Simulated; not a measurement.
# P2Cu2Th, HSE06: a self-consistent calculation at fixed positions

Program: an electronic-structure code (development build), plane waves with its own PAW datasets. The cell matches entry 8103563 of the Crystallography Open Database, at 1.039 times its volume per atom.

## Input

Lengths are in Å, energies in eV and positions fractional. Keys for the starting density, mixing and convergence are left out.

```yaml
crystal:
  lattice:
    - [2.039779, 3.533, 0.0]
    - [-2.039779, 3.533, 0.0]
    - [0.0, 0.0, 6.551801]
  atoms:
    - { symbol: P, position: [0.3333, 0.3334, 0.2645] }
    - { symbol: P, position: [0.6667, 0.6666, 0.7355] }
    - { symbol: Cu, position: [0.3333, 0.3334, 0.637], spin: 1.0 }
    - { symbol: Cu, position: [0.6667, 0.6666, 0.363], spin: 1.0 }
    - { symbol: Th, position: [0.0, 0.0, 0.0] }
kpoints:
  mp_grid: { grid: [3, 3, 2], shift: [0, 0, 0] }
magnetization:
  spin_polarized: true
scf:
  occupations: { method: fermi_dirac }
hamiltonian:
  pseudopotentials: { kind: paw }
  xc: hse06
basis:
  ecutwfc: 420
```

## Result

The hybrid ran on the mesh above. Its free energy and density were then corrected to a 5×5×3 mesh, by adding the change that a PBE run showed between the two meshes.

- Free energy: -28000.9725 eV per cell, -5600.1945 eV per atom (its zero depends on the PAW datasets)
- Valence electrons: 60
- k-points at the start of the run: 8
- Spin: collinear, with every site's spin moment under 0.01 μB

Electrons near each atom are the smooth valence density's integral over a sphere (radii in Å: P 1.39, Cu 1.40, Th 1.40). The spheres may overlap, only waves up to 11 Å⁻¹ are summed, and the values aren't ionic charges.

| Atom | Electrons |
|---|---|
| P 1 | 4.73 |
| P 2 | 4.73 |
| Cu 3 | 18.61 |
| Cu 4 | 18.61 |
| Th 5 | 8.47 |

Long-wave Fourier components of the smooth valence density, as its integral over the cell times exp(-iG·r), in electrons:

| h k l | d, Å | Re | Im |
|---|---|---|---|
| 0 0 1 | 6.552 | -14.8 | 0.00 |
| 0 1 0 | 3.533 | -13.0 | 0.00 |
| 1 1 0 | 3.533 | -13.0 | 0.00 |
| 1 0 0 | 3.533 | -13.0 | 0.00 |
| 0 0 2 | 3.276 | -4.38 | 0.00 |
| 0 1 1 | 3.110 | 29.9 | 0.00 |
| 0 1 -1 | 3.110 | -2.32 | 0.00 |
| 1 0 1 | 3.110 | 29.9 | 0.00 |
| 1 0 -1 | 3.110 | -2.34 | 0.00 |
| 1 1 1 | 3.110 | -2.34 | 0.00 |
| 1 1 -1 | 3.110 | 29.9 | 0.00 |
| 0 1 2 | 2.402 | -17.0 | 0.00 |
| 0 1 -2 | 2.402 | 27.2 | 0.00 |
| 1 0 2 | 2.402 | -17.0 | 0.00 |

This state isn't known to be the ground state.
